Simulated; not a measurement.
# O2Na5SNi, r2SCAN: a self-consistent calculation at fixed positions

Program: an electronic-structure code (development build), plane waves with its own PAW datasets. The cell matches entry 1534550 of the Crystallography Open Database, at 1.019 times its volume per atom.

## Input

Lengths are in Å, energies in eV and positions fractional. Keys for the starting density, mixing and convergence are left out.

```yaml
crystal:
  lattice:
    - [4.610253, 0.0, 0.0]
    - [0.0, 4.610253, 0.0]
    - [0.0, 0.0, 8.191791]
  atoms:
    - { symbol: O, position: [0.0, 0.0, 0.2191] }
    - { symbol: O, position: [0.0, 0.0, 0.7809] }
    - { symbol: Na, position: [0.0, 0.5, 0.2575] }
    - { symbol: Na, position: [0.5, 0.0, 0.2575] }
    - { symbol: Na, position: [0.0, 0.5, 0.7425] }
    - { symbol: Na, position: [0.5, 0.0, 0.7425] }
    - { symbol: S, position: [0.5, 0.5, 0.5] }
    - { symbol: Na, position: [0.0, 0.0, 0.5] }
    - { symbol: Ni, position: [0.0, 0.0, 0.0] }
kpoints:
  mp_grid: { grid: [4, 4, 3], shift: [0.5, 0.5, 0.0] }
magnetization:
  spin_polarized: false
scf:
  occupations: { method: gaussian, width: 0.0327 }
  lower_state_search: "off"
hamiltonian:
  pseudopotentials: { kind: paw }
  xc: r2scan
basis:
  ecutwfc: 500
```

## Result

- Free energy: -15336.6329 eV per cell, -1704.0703 eV per atom (its zero depends on the PAW datasets)
- Energy extrapolated to zero smearing: -15336.6225 eV per cell
- Valence electrons: 81
- k-points at the start of the run: 6
- Spin: not polarised

Electrons near each atom are the smooth valence density's integral over a sphere (radii in Å: O 0.95, Na 1.40, S 1.32, Ni 1.38). The spheres may overlap, only waves up to 11 Å⁻¹ are summed, and the values aren't ionic charges.

| Atom | Electrons |
|---|---|
| O 1 | 5.68 |
| O 2 | 5.68 |
| Na 3 | 8.35 |
| Na 4 | 8.35 |
| Na 5 | 8.35 |
| Na 6 | 8.35 |
| S 7 | 5.26 |
| Na 8 | 8.34 |
| Ni 9 | 18.12 |

Long-wave Fourier components of the smooth valence density, as its integral over the cell times exp(-iG·r), in electrons:

| h k l | d, Å | Re | Im |
|---|---|---|---|
| 0 0 1 | 8.192 | 3.89 | 0.00 |
| 0 1 0 | 4.610 | 30.0 | 0.00 |
| 1 0 0 | 4.610 | 30.0 | 0.00 |
| 0 0 2 | 4.096 | -12.6 | 0.00 |
| 0 1 1 | 4.018 | 13.9 | 0.00 |
| 0 1 -1 | 4.018 | 13.9 | 0.00 |
| 1 0 1 | 4.018 | 13.9 | 0.00 |
| 1 0 -1 | 4.018 | 13.9 | 0.00 |
| 1 1 0 | 3.260 | 6.06 | 0.00 |
| 1 -1 0 | 3.260 | 6.06 | 0.00 |
| 0 1 2 | 3.062 | 8.98 | 0.00 |
| 0 1 -2 | 3.062 | 8.98 | 0.00 |
| 1 0 2 | 3.062 | 8.98 | 0.00 |
| 1 0 -2 | 3.062 | 8.98 | 0.00 |

This state isn't known to be the ground state.
